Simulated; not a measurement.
# Ca2IP, PBE: a self-consistent calculation at fixed positions

Program: an electronic-structure code (development build), plane waves with its own PAW datasets. The cell matches entry 1538036 of the Crystallography Open Database, at 1.020 times its volume per atom.

## Input

Lengths are in Å, energies in eV and positions fractional. Keys for the starting density, mixing and convergence are left out.

```yaml
crystal:
  lattice:
    - [4.338316, 0.0, 0.0]
    - [-2.169158, 3.757092, 0.0]
    - [-2.169158, 1.252364, 7.445264]
  atoms:
    - { symbol: Ca, position: [0.2297, 0.7703, 0.6891] }
    - { symbol: Ca, position: [0.7703, 0.2297, 0.3109] }
    - { symbol: I, position: [0.0, 0.0, 0.0] }
    - { symbol: P, position: [0.5, 0.5, 0.5] }
kpoints:
  mp_grid: { grid: [5, 5, 3], shift: [0.0, 0.0, 0.5] }
magnetization:
  spin_polarized: false
scf:
  occupations: { method: fermi_dirac }
  lower_state_search: "off"
hamiltonian:
  pseudopotentials: { kind: paw }
  xc: pbe
basis:
  ecutwfc: 420
```

## Result

- Free energy: -11908.0192 eV per cell, -2977.0048 eV per atom (its zero depends on the PAW datasets)
- Energy extrapolated to zero smearing: -11908.0192 eV per cell
- Valence electrons: 42
- k-points at the start of the run: 24
- Spin: not polarised

Electrons near each atom are the smooth valence density's integral over a sphere (radii in Å: Ca 1.40, I 1.40, P 1.39). The spheres may overlap, only waves up to 11 Å⁻¹ are summed, and the values aren't ionic charges.

| Atom | Electrons |
|---|---|
| Ca 1 | 8.43 |
| Ca 2 | 8.43 |
| I 3 | 15.14 |
| P 4 | 4.53 |

Long-wave Fourier components of the smooth valence density, as its integral over the cell times exp(-iG·r), in electrons:

| h k l | d, Å | Re | Im |
|---|---|---|---|
| 0 0 1 | 7.445 | 4.36 | 0.00 |
| 0 0 2 | 3.723 | 5.32 | 0.00 |
| 1 0 0 | 3.705 | 10.8 | 0.00 |
| 1 -1 -1 | 3.705 | 10.8 | 0.00 |
| 0 1 0 | 3.705 | 10.8 | 0.00 |
| 1 0 -1 | 3.561 | 1.89 | 0.00 |
| 0 1 1 | 3.561 | 1.89 | 0.00 |
| 1 -1 0 | 3.561 | 1.89 | 0.00 |
| 0 1 -1 | 3.117 | 22.5 | 0.00 |
| 1 0 1 | 3.117 | 22.5 | 0.00 |
| 1 -1 -2 | 3.117 | 22.5 | 0.00 |
| 0 1 2 | 2.875 | 14.6 | 0.00 |
| 1 0 -2 | 2.875 | 14.6 | 0.00 |
| 1 -1 1 | 2.875 | 14.6 | 0.00 |

This state isn't known to be the ground state.
